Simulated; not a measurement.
# Rb2Br6Ag2, r2SCAN: a self-consistent calculation at fixed positions

Program: an electronic-structure code (development build), plane waves with its own PAW datasets. The cell is a known structure type with other elements put in, at an estimated volume. It was generated, and needn't be a real material.

## Input

Lengths are in Å, energies in eV and positions fractional. Keys for the starting density, mixing and convergence are left out.

```yaml
crystal:
  lattice:
    - [3.810872, 6.600622, 0.0]
    - [-3.810872, 6.600622, 0.0]
    - [0.0, 0.0, 6.68307]
  atoms:
    - { symbol: Rb, position: [0.3333, 0.3334, 0.75] }
    - { symbol: Rb, position: [0.6666, 0.6667, 0.25] }
    - { symbol: Br, position: [0.16, 0.16, 0.25] }
    - { symbol: Br, position: [0.84, 0.32, 0.75] }
    - { symbol: Br, position: [0.68, 0.16, 0.25] }
    - { symbol: Br, position: [0.84, 0.84, 0.75] }
    - { symbol: Br, position: [0.16, 0.68, 0.25] }
    - { symbol: Br, position: [0.32, 0.84, 0.75] }
    - { symbol: Ag, position: [0.0, 0.0, 0.0] }
    - { symbol: Ag, position: [0.0, 0.0, 0.5] }
kpoints:
  mp_grid: { grid: [3, 3, 3], shift: [0.0, 0.0, 0.5] }
magnetization:
  spin_polarized: false
scf:
  occupations: { method: gaussian, width: 0.0571 }
  lower_state_search: "off"
hamiltonian:
  pseudopotentials: { kind: paw }
  xc: r2scan
basis:
  ecutwfc: 500
```

## Result

- Free energy: -38530.6489 eV per cell, -3853.0649 eV per atom (its zero depends on the PAW datasets)
- Energy extrapolated to zero smearing: -38530.6349 eV per cell
- Valence electrons: 98
- k-points at the start of the run: 8
- Spin: not polarised

Electrons near each atom are the smooth valence density's integral over a sphere (radii in Å: Rb 1.40, Br 1.40, Ag 1.40). The spheres may overlap, only waves up to 11 Å⁻¹ are summed, and the values aren't ionic charges.

| Atom | Electrons |
|---|---|
| Rb 1 | 7.42 |
| Rb 2 | 7.42 |
| Br 3 | 6.07 |
| Br 4 | 6.07 |
| Br 5 | 6.07 |
| Br 6 | 6.07 |
| Br 7 | 6.07 |
| Br 8 | 6.07 |
| Ag 9 | 17.97 |
| Ag 10 | 17.97 |

Long-wave Fourier components of the smooth valence density, as its integral over the cell times exp(-iG·r), in electrons:

| h k l | d, Å | Re | Im |
|---|---|---|---|
| 1 0 0 | 6.601 | 34.7 | 0.00 |
| 0 1 0 | 6.601 | 34.7 | 0.00 |
| 1 1 0 | 6.601 | 34.7 | 0.00 |
| 0 1 1 | 4.696 | 2.99 | 0.00 |
| 0 1 -1 | 4.696 | -2.99 | 0.00 |
| 1 0 1 | 4.696 | 2.99 | 0.00 |
| 1 0 -1 | 4.696 | -2.99 | 0.00 |
| 1 1 1 | 4.696 | -2.99 | 0.00 |
| 1 1 -1 | 4.696 | 2.99 | 0.00 |
| 1 -1 0 | 3.811 | 31.4 | 0.01 |
| 2 1 0 | 3.811 | 31.4 | 0.00 |
| 1 2 0 | 3.811 | 31.4 | 0.00 |
| 0 0 2 | 3.341 | -3.01 | 0.00 |
| 2 0 0 | 3.300 | 12.1 | 0.00 |

This state isn't known to be the ground state.
